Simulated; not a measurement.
# Cd2Mg5, PBE: a self-consistent calculation at fixed positions

Program: an electronic-structure code (development build), plane waves with its own PAW datasets. The cell is a crystal's, with a point defect. It was generated, and needn't be a real material.

## Input

Lengths are in Å, energies in eV and positions fractional. Keys for the starting density, mixing and convergence are left out.

```yaml
crystal:
  lattice:
    - [6.524857, -0.002712, 0.054562]
    - [-3.264778, 5.627125, -0.073266]
    - [0.043853, -0.042678, 5.203813]
  atoms:
    - { symbol: Cd, position: [0.296065, 0.65755, 0.263156] }
    - { symbol: Cd, position: [0.628326, 0.279214, 0.702891] }
    - { symbol: Mg, position: [0.127542, 0.855642, 0.843901] }
    - { symbol: Mg, position: [0.355607, 0.233963, 0.317783] }
    - { symbol: Mg, position: [0.173852, 0.343668, 0.803169] }
    - { symbol: Mg, position: [0.765397, 0.164218, 0.267026] }
    - { symbol: Mg, position: [0.617222, 0.826787, 0.745473] }
kpoints:
  mp_grid: { grid: [3, 3, 4], shift: [0.5, 0.0, 0.5] }
magnetization:
  spin_polarized: false
scf:
  occupations: { method: fermi_dirac }
  lower_state_search: "off"
hamiltonian:
  pseudopotentials: { kind: paw }
  xc: pbe
basis:
  ecutwfc: 420
```

## Result

- Free energy: -26127.0184 eV per cell, -3732.4312 eV per atom (its zero depends on the PAW datasets)
- Energy extrapolated to zero smearing: -26126.9764 eV per cell
- Valence electrons: 90
- k-points at the start of the run: 18
- Spin: not polarised

Electrons near each atom are the smooth valence density's integral over a sphere (radii in Å: Cd 1.40, Mg 1.40). The spheres may overlap, only waves up to 11 Å⁻¹ are summed, and the values aren't ionic charges.

| Atom | Electrons |
|---|---|
| Cd 1 | 18.71 |
| Cd 2 | 18.79 |
| Mg 3 | 8.75 |
| Mg 4 | 8.88 |
| Mg 5 | 8.84 |
| Mg 6 | 8.85 |
| Mg 7 | 8.79 |

Long-wave Fourier components of the smooth valence density, as its integral over the cell times exp(-iG·r), in electrons:

| h k l | d, Å | Re | Im |
|---|---|---|---|
| 1 -1 0 | 5.645 | -17.1 | 5.77 |
| 1 0 0 | 5.642 | -18.1 | -10.5 |
| 0 1 0 | 5.625 | -2.93 | -11.5 |
| 0 0 1 | 5.203 | -3.61 | 6.77 |
| 1 -1 1 | 3.870 | 18.3 | 9.27 |
| 0 1 -1 | 3.851 | -5.98 | 3.78 |
| 1 0 1 | 3.837 | -7.54 | -5.99 |
| 1 0 -1 | 3.813 | 27.0 | -5.79 |
| 0 1 1 | 3.789 | 9.74 | 13.0 |
| 1 -1 -1 | 3.783 | -13.3 | -4.82 |
| 2 -1 0 | 3.262 | 10.4 | -7.33 |
| 1 -2 0 | 3.252 | 19.2 | -5.05 |
| 1 1 0 | 3.250 | 18.9 | 17.9 |
| 2 -2 0 | 2.823 | -20.2 | -2.97 |

This state isn't known to be the ground state.
